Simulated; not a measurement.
# ReO6Sc2Li, PBE: a self-consistent calculation at fixed positions

Program: an electronic-structure code (development build), plane waves with its own PAW datasets. The cell is a known structure type with other elements put in, then strained and with its atoms displaced. It was generated, and needn't be a real material.

## Input

Lengths are in Å, energies in eV and positions fractional. Keys for the starting density, mixing and convergence are left out.

```yaml
crystal:
  lattice:
    - [-0.002378, 3.70956, 3.656336]
    - [3.636412, -0.027719, 3.681676]
    - [3.5828, 3.681289, 0.025893]
  atoms:
    - { symbol: Re, position: [0.997992, 0.002111, 0.007266] }
    - { symbol: O, position: [0.748716, 0.255066, 0.256031] }
    - { symbol: O, position: [0.246864, 0.754721, 0.249828] }
    - { symbol: O, position: [0.246828, 0.750865, 0.752059] }
    - { symbol: O, position: [0.742603, 0.253278, 0.756707] }
    - { symbol: O, position: [0.244483, 0.253532, 0.74987] }
    - { symbol: O, position: [0.750842, 0.747052, 0.255415] }
    - { symbol: Sc, position: [0.251558, 0.24445, 0.249992] }
    - { symbol: Sc, position: [0.756307, 0.74693, 0.747276] }
    - { symbol: Li, position: [0.503462, 0.497684, 0.495214] }
kpoints:
  mp_grid: { grid: [4, 4, 4], shift: [0.0, 0.0, 0.0] }
magnetization:
  spin_polarized: false
scf:
  occupations: { method: tetrahedron }
  lower_state_search: "off"
hamiltonian:
  pseudopotentials: { kind: paw }
  xc: pbe
basis:
  ecutwfc: 420
```

## Result

- Free energy: -18753.3334 eV per cell, -1875.3333 eV per atom (its zero depends on the PAW datasets)
- Valence electrons: 76
- k-points at the start of the run: 36
- Spin: not polarised

Electrons near each atom are the smooth valence density's integral over a sphere (radii in Å: Re 1.40, O 0.95, Sc 1.40, Li 1.40). The spheres may overlap, only waves up to 11 Å⁻¹ are summed, and the values aren't ionic charges.

| Atom | Electrons |
|---|---|
| Re 1 | 15.96 |
| O 2 | 5.83 |
| O 3 | 5.81 |
| O 4 | 5.81 |
| O 5 | 5.77 |
| O 6 | 5.82 |
| O 7 | 5.81 |
| Sc 8 | 9.27 |
| Sc 9 | 9.27 |
| Li 10 | 5.87 |

Long-wave Fourier components of the smooth valence density, as its integral over the cell times exp(-iG·r), in electrons:

| h k l | d, Å | Re | Im |
|---|---|---|---|
| 0 1 0 | 4.265 | 8.12 | -0.17 |
| 1 0 0 | 4.225 | 8.62 | 0.19 |
| 1 1 1 | 4.223 | 7.90 | -0.51 |
| 0 0 1 | 4.182 | 7.96 | -0.53 |
| 1 0 1 | 3.709 | 7.36 | -0.33 |
| 1 1 0 | 3.656 | 7.34 | -0.15 |
| 0 1 1 | 3.610 | 7.31 | -1.20 |
| 1 -1 0 | 2.607 | 11.6 | -1.08 |
| 2 1 1 | 2.604 | 11.6 | -0.77 |
| 0 1 -1 | 2.603 | 11.6 | 0.37 |
| 1 2 1 | 2.587 | 11.5 | 0.22 |
| 1 1 2 | 2.567 | 11.4 | 0.24 |
| 1 0 -1 | 2.551 | 11.2 | -0.21 |
| 1 -1 1 | 2.240 | 3.47 | -0.10 |

This state isn't known to be the ground state.
